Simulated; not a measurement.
# Hg4Sr4, PBE: a self-consistent calculation at fixed positions

Program: an electronic-structure code (development build), plane waves with its own PAW datasets. The cell is strained, with displaced atoms. It was generated, and needn't be a real material.

## Input

Lengths are in Å, energies in eV and positions fractional. Keys for the starting density, mixing and convergence are left out.

```yaml
crystal:
  lattice:
    - [8.140909, -0.031758, -0.113312]
    - [-0.031758, 8.262245, -0.060014]
    - [-0.056656, -0.030007, 4.088148]
  atoms:
    - { symbol: Hg, position: [0.98463, 0.982696, 0.944601] }
    - { symbol: Hg, position: [0.982753, 0.490464, 0.011151] }
    - { symbol: Hg, position: [0.458023, 0.991941, 0.979694] }
    - { symbol: Hg, position: [0.478949, 0.509405, 0.005345] }
    - { symbol: Sr, position: [0.231154, 0.240695, 0.431422] }
    - { symbol: Sr, position: [0.210646, 0.709463, 0.523518] }
    - { symbol: Sr, position: [0.77267, 0.201228, 0.457907] }
    - { symbol: Sr, position: [0.733475, 0.715864, 0.464793] }
kpoints:
  mp_grid: { grid: [3, 2, 5], shift: [0.5, 0.5, 0.5] }
magnetization:
  spin_polarized: false
scf:
  occupations: { method: fermi_dirac }
  lower_state_search: "off"
hamiltonian:
  pseudopotentials: { kind: paw }
  xc: pbe
basis:
  ecutwfc: 420
```

## Result

- Free energy: -69434.5889 eV per cell, -8679.3236 eV per atom (its zero depends on the PAW datasets)
- Energy extrapolated to zero smearing: -69434.4856 eV per cell
- Valence electrons: 120
- k-points at the start of the run: 15
- Spin: not polarised

Electrons near each atom are the smooth valence density's integral over a sphere (radii in Å: Hg 1.40, Sr 1.40). The spheres may overlap, only waves up to 11 Å⁻¹ are summed, and the values aren't ionic charges.

| Atom | Electrons |
|---|---|
| Hg 1 | 18.58 |
| Hg 2 | 18.59 |
| Hg 3 | 18.52 |
| Hg 4 | 18.55 |
| Sr 5 | 8.00 |
| Sr 6 | 8.01 |
| Sr 7 | 8.00 |
| Sr 8 | 8.00 |

Long-wave Fourier components of the smooth valence density, as its integral over the cell times exp(-iG·r), in electrons:

| h k l | d, Å | Re | Im |
|---|---|---|---|
| 0 1 0 | 8.261 | -0.99 | 2.91 |
| 1 0 0 | 8.138 | 4.14 | -3.33 |
| 1 -1 0 | 5.821 | 0.81 | 1.58 |
| 1 1 0 | 5.774 | 0.14 | -2.30 |
| 0 2 0 | 4.131 | 38.7 | -5.07 |
| 0 0 1 | 4.087 | 36.6 | 0.95 |
| 2 0 0 | 4.069 | 34.7 | 14.1 |
| 1 -2 0 | 3.695 | -3.72 | -6.21 |
| 1 0 -1 | 3.694 | -3.69 | -5.59 |
| 0 1 -1 | 3.685 | 3.68 | -6.04 |
| 1 2 0 | 3.671 | 0.06 | 2.07 |
| 2 -1 0 | 3.662 | -4.16 | 1.93 |
| 0 1 1 | 3.642 | -4.32 | 9.39 |
| 2 1 0 | 3.639 | 2.21 | 7.04 |

This state isn't known to be the ground state.
